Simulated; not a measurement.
# ReBr5K2, r2SCAN: a self-consistent calculation at fixed positions

Program: an electronic-structure code (development build), plane waves with its own PAW datasets. The cell is a crystal's, with a point defect. It was generated, and needn't be a real material.

## Input

Lengths are in Å, energies in eV and positions fractional. Keys for the starting density, mixing and convergence are left out.

```yaml
crystal:
  lattice:
    - [-0.017768, 5.271837, 5.253063]
    - [5.251468, 0.005417, 5.229878]
    - [5.271202, 5.268386, -0.014317]
  atoms:
    - { symbol: Re, position: [0.985171, 0.003258, 0.954596] }
    - { symbol: Br, position: [0.773093, 0.228873, 0.218858] }
    - { symbol: Br, position: [0.259037, 0.777474, 0.759566] }
    - { symbol: Br, position: [0.752165, 0.202695, 0.769488] }
    - { symbol: Br, position: [0.312448, 0.215046, 0.752674] }
    - { symbol: Br, position: [0.769146, 0.777133, 0.173287] }
    - { symbol: K, position: [0.222597, 0.248823, 0.275361] }
    - { symbol: K, position: [0.818651, 0.734576, 0.703443] }
kpoints:
  mp_grid: { grid: [3, 3, 3], shift: [0.0, 0.5, 0.0] }
magnetization:
  spin_polarized: true
scf:
  occupations: { method: fermi_dirac }
hamiltonian:
  pseudopotentials: { kind: paw }
  xc: r2scan
basis:
  ecutwfc: 500
```

## Result

- Free energy: -27936.2669 eV per cell, -3492.0334 eV per atom (its zero depends on the PAW datasets)
- Energy extrapolated to zero smearing: -27936.2475 eV per cell
- Valence electrons: 68
- k-points at the start of the run: 14
- Spin: collinear
- Total spin moment of the cell: about 2.0 μB

Electrons near each atom are the smooth valence density's integral over a sphere (radii in Å: Re 1.40, Br 1.40, K 1.40). The spheres may overlap, only waves up to 11 Å⁻¹ are summed, and the values aren't ionic charges. The spin moments are the program's own, from other spheres that don't overlap.

| Atom | Electrons | Spin moment, μB |
|---|---|---|
| Re 1 | 13.95 | 1.04 |
| Br 2 | 6.12 | 0.04 |
| Br 3 | 6.31 | 0.06 |
| Br 4 | 6.40 | 0.04 |
| Br 5 | 6.07 | 0.00 |
| Br 6 | 6.28 | 0.02 |
| K 7 | 7.77 | 0.00 |
| K 8 | 7.77 | 0.00 |

Long-wave Fourier components of the smooth valence density, as its integral over the cell times exp(-iG·r), in electrons:

| h k l | d, Å | Re | Im |
|---|---|---|---|
| 1 0 0 | 6.093 | 16.0 | 6.72 |
| 0 0 1 | 6.088 | 13.8 | 9.84 |
| 1 1 1 | 6.066 | 10.9 | 9.83 |
| 0 1 0 | 6.057 | 17.6 | -5.94 |
| 0 1 1 | 5.270 | 3.46 | 4.72 |
| 1 0 1 | 5.267 | 12.6 | 5.50 |
| 1 1 0 | 5.248 | 3.43 | 4.57 |
| 1 0 -1 | 3.732 | 8.84 | 1.54 |
| 1 1 2 | 3.726 | 15.0 | 8.05 |
| 1 -1 0 | 3.725 | 16.5 | -1.00 |
| 2 1 1 | 3.721 | 16.4 | 3.13 |
| 0 1 -1 | 3.715 | 18.3 | -3.99 |
| 1 2 1 | 3.706 | 9.36 | 5.81 |
| 1 -1 -1 | 3.183 | 1.18 | 3.58 |

This state isn't known to be the ground state.
